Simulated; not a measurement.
# ScSe, PBE: a self-consistent calculation at fixed positions

Program: an electronic-structure code (development build), plane waves with its own PAW datasets. The cell is a known structure type with other elements put in, then strained and with its atoms displaced. It was generated, and needn't be a real material.

## Input

Lengths are in Å, energies in eV and positions fractional. Keys for the starting density, mixing and convergence are left out.

```yaml
crystal:
  lattice:
    - [0.001141, 2.750718, 2.75223]
    - [2.72515, 0.00921, 2.744161]
    - [2.731284, 2.748784, 0.003076]
  atoms:
    - { symbol: Sc, position: [0.05988, 0.999335, 0.057852] }
    - { symbol: Se, position: [0.500696, 0.450748, 0.481441] }
kpoints:
  mp_grid: { grid: [6, 6, 6], shift: [0.5, 0.5, 0.5] }
magnetization:
  spin_polarized: false
scf:
  occupations: { method: fermi_dirac }
  lower_state_search: "off"
hamiltonian:
  pseudopotentials: { kind: paw }
  xc: pbe
basis:
  ecutwfc: 420
```

## Result

- Free energy: -7607.1645 eV per cell, -3803.5823 eV per atom (its zero depends on the PAW datasets)
- Energy extrapolated to zero smearing: -7607.1367 eV per cell
- Valence electrons: 27
- k-points at the start of the run: 108
- Spin: not polarised

Electrons near each atom are the smooth valence density's integral over a sphere (radii in Å: Sc 1.40, Se 1.40). The spheres may overlap, only waves up to 11 Å⁻¹ are summed, and the values aren't ionic charges.

| Atom | Electrons |
|---|---|
| Sc 1 | 9.82 |
| Se 2 | 15.38 |

Long-wave Fourier components of the smooth valence density, as the integral over the cell of the density times exp(-iG·r), in electrons:

| h k l | d, Å | Re | Im |
|---|---|---|---|
| 1 1 1 | 3.169 | -5.39 | -9.19 |
| 1 0 0 | 3.167 | -5.17 | -2.42 |
| 0 0 1 | 3.164 | -5.05 | -3.72 |
| 0 1 0 | 3.155 | -4.16 | -3.44 |
| 1 1 0 | 2.747 | 15.3 | 0.92 |
| 1 0 1 | 2.745 | 14.5 | -2.83 |
| 0 1 1 | 2.728 | 14.7 | 2.14 |
| 2 1 1 | 1.946 | 8.68 | -0.48 |
| 0 1 -1 | 1.938 | 11.0 | 2.84 |
| 1 1 2 | 1.938 | 8.26 | 0.37 |
| 1 0 -1 | 1.937 | 11.4 | -0.96 |
| 1 2 1 | 1.934 | 8.52 | 2.41 |
| 1 -1 0 | 1.932 | 10.7 | -3.75 |
| 2 1 0 | 1.657 | -3.79 | -3.91 |

This state isn't known to be the ground state.
